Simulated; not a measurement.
# OsO2K2Cl4, PBE: a self-consistent calculation at fixed positions

Program: an electronic-structure code (development build), plane waves with its own PAW datasets. The cell matches entry 1010629 of the Crystallography Open Database, at 1.046 times its volume per atom.

## Input

Lengths are in Å, energies in eV and positions fractional. Keys for the starting density, mixing and convergence are left out.

```yaml
crystal:
  lattice:
    - [-3.547314, 3.547314, 4.440486]
    - [3.547314, -3.547314, 4.440486]
    - [3.547314, 3.547314, -4.440486]
  atoms:
    - { symbol: Os, position: [0.0, 0.0, 0.0] }
    - { symbol: O, position: [0.212, 0.212, 0.0] }
    - { symbol: O, position: [0.788, 0.788, 0.0] }
    - { symbol: K, position: [0.75, 0.25, 0.5] }
    - { symbol: K, position: [0.25, 0.75, 0.5] }
    - { symbol: Cl, position: [0.23, 0.23, 0.46] }
    - { symbol: Cl, position: [0.23, 0.77, 0.0] }
    - { symbol: Cl, position: [0.77, 0.77, 0.54] }
    - { symbol: Cl, position: [0.77, 0.23, 0.0] }
kpoints:
  mp_grid: { grid: [3, 3, 4], shift: [0.5, 0.5, 0.0] }
magnetization:
  spin_polarized: false
scf:
  occupations: { method: fermi_dirac }
  lower_state_search: "off"
hamiltonian:
  pseudopotentials: { kind: paw }
  xc: pbe
basis:
  ecutwfc: 420
```

## Result

- Free energy: -19918.8824 eV per cell, -2213.2092 eV per atom (its zero depends on the PAW datasets)
- Energy extrapolated to zero smearing: -19918.8735 eV per cell
- Valence electrons: 74
- k-points at the start of the run: 14
- Spin: not polarised

Electrons near each atom are the smooth valence density's integral over a sphere (radii in Å: Os 1.40, O 0.95, K 1.40, Cl 1.28). The spheres may overlap, only waves up to 11 Å⁻¹ are summed, and the values aren't ionic charges.

| Atom | Electrons |
|---|---|
| Os 1 | 15.35 |
| O 2 | 5.51 |
| O 3 | 5.51 |
| K 4 | 7.79 |
| K 5 | 7.79 |
| Cl 6 | 6.30 |
| Cl 7 | 6.30 |
| Cl 8 | 6.30 |
| Cl 9 | 6.30 |

Long-wave Fourier components of the smooth valence density, as its integral over the cell times exp(-iG·r), in electrons:

| h k l | d, Å | Re | Im |
|---|---|---|---|
| 0 1 0 | 5.543 | 18.5 | 0.00 |
| 0 1 -1 | 5.543 | 18.5 | 0.00 |
| 1 0 0 | 5.543 | 18.5 | 0.00 |
| 1 0 -1 | 5.543 | 18.5 | 0.00 |
| 0 0 1 | 5.017 | 9.88 | 0.00 |
| 1 -1 0 | 5.017 | 9.88 | 0.00 |
| 1 1 -1 | 4.441 | 10.0 | 0.00 |
| 1 -1 1 | 3.547 | 14.7 | 0.00 |
| 1 -1 -1 | 3.547 | 14.7 | 0.00 |
| 0 2 -1 | 3.325 | 12.6 | 0.00 |
| 1 1 0 | 3.325 | 12.6 | 0.00 |
| 1 1 -2 | 3.325 | 12.6 | 0.00 |
| 2 0 -1 | 3.325 | 12.6 | 0.00 |
| 0 1 1 | 2.988 | 9.11 | 0.00 |

This state isn't known to be the ground state.
